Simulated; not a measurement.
# Na2PdCl4, PBEsol: a self-consistent calculation at fixed positions

Program: an electronic-structure code (development build), plane waves with its own PAW datasets. The cell is a known structure type with other elements put in, at an estimated volume. It was generated, and needn't be a real material.

## Input

Lengths are in Å, energies in eV and positions fractional. Keys for the starting density, mixing and convergence are left out.

```yaml
crystal:
  lattice:
    - [6.807982, 0.0, 0.0]
    - [0.0, 6.807982, 0.0]
    - [0.0, 0.0, 4.295681]
  atoms:
    - { symbol: Na, position: [0.0, 0.5, 0.5] }
    - { symbol: Na, position: [0.5, 0.0, 0.5] }
    - { symbol: Pd, position: [0.0, 0.0, 0.0] }
    - { symbol: Cl, position: [0.221, 0.221, 0.0] }
    - { symbol: Cl, position: [0.779, 0.221, 0.0] }
    - { symbol: Cl, position: [0.779, 0.779, 0.0] }
    - { symbol: Cl, position: [0.221, 0.779, 0.0] }
kpoints:
  mp_grid: { grid: [3, 3, 4], shift: [0.5, 0.5, 0.0] }
magnetization:
  spin_polarized: false
scf:
  occupations: { method: fermi_dirac, width: 0.0142 }
  lower_state_search: "off"
hamiltonian:
  pseudopotentials: { kind: paw }
  xc: pbesol
basis:
  ecutwfc: 420
```

## Result

- Free energy: -14108.9603 eV per cell, -2015.5658 eV per atom (its zero depends on the PAW datasets)
- Energy extrapolated to zero smearing: -14108.9603 eV per cell
- Valence electrons: 64
- k-points at the start of the run: 9
- Spin: not polarised

Electrons near each atom are the smooth valence density's integral over a sphere (radii in Å: Na 1.40, Pd 1.40, Cl 1.28). The spheres may overlap, only waves up to 11 Å⁻¹ are summed, and the values aren't ionic charges.

| Atom | Electrons |
|---|---|
| Na 1 | 8.08 |
| Na 2 | 8.08 |
| Pd 3 | 18.15 |
| Cl 4 | 6.37 |
| Cl 5 | 6.37 |
| Cl 6 | 6.37 |
| Cl 7 | 6.37 |

Long-wave Fourier components of the smooth valence density, as the integral over the cell of the density times exp(-iG·r), in electrons:

| h k l | d, Å | Re | Im |
|---|---|---|---|
| 0 1 0 | 6.808 | 20.8 | 0.00 |
| 1 0 0 | 6.808 | 20.8 | 0.00 |
| 1 1 0 | 4.814 | 0.34 | 0.00 |
| 1 -1 0 | 4.814 | 0.34 | 0.00 |
| 0 0 1 | 4.296 | 19.7 | 0.00 |
| 0 1 1 | 3.633 | 16.2 | 0.00 |
| 0 1 -1 | 3.633 | 16.2 | 0.00 |
| 1 0 1 | 3.633 | 16.2 | 0.00 |
| 1 0 -1 | 3.633 | 16.2 | 0.00 |
| 0 2 0 | 3.404 | 11.1 | 0.00 |
| 2 0 0 | 3.404 | 11.1 | 0.00 |
| 1 1 1 | 3.205 | 26.1 | 0.00 |
| 1 1 -1 | 3.205 | 26.1 | 0.00 |
| 1 -1 1 | 3.205 | 26.1 | 0.00 |

This state isn't known to be the ground state.
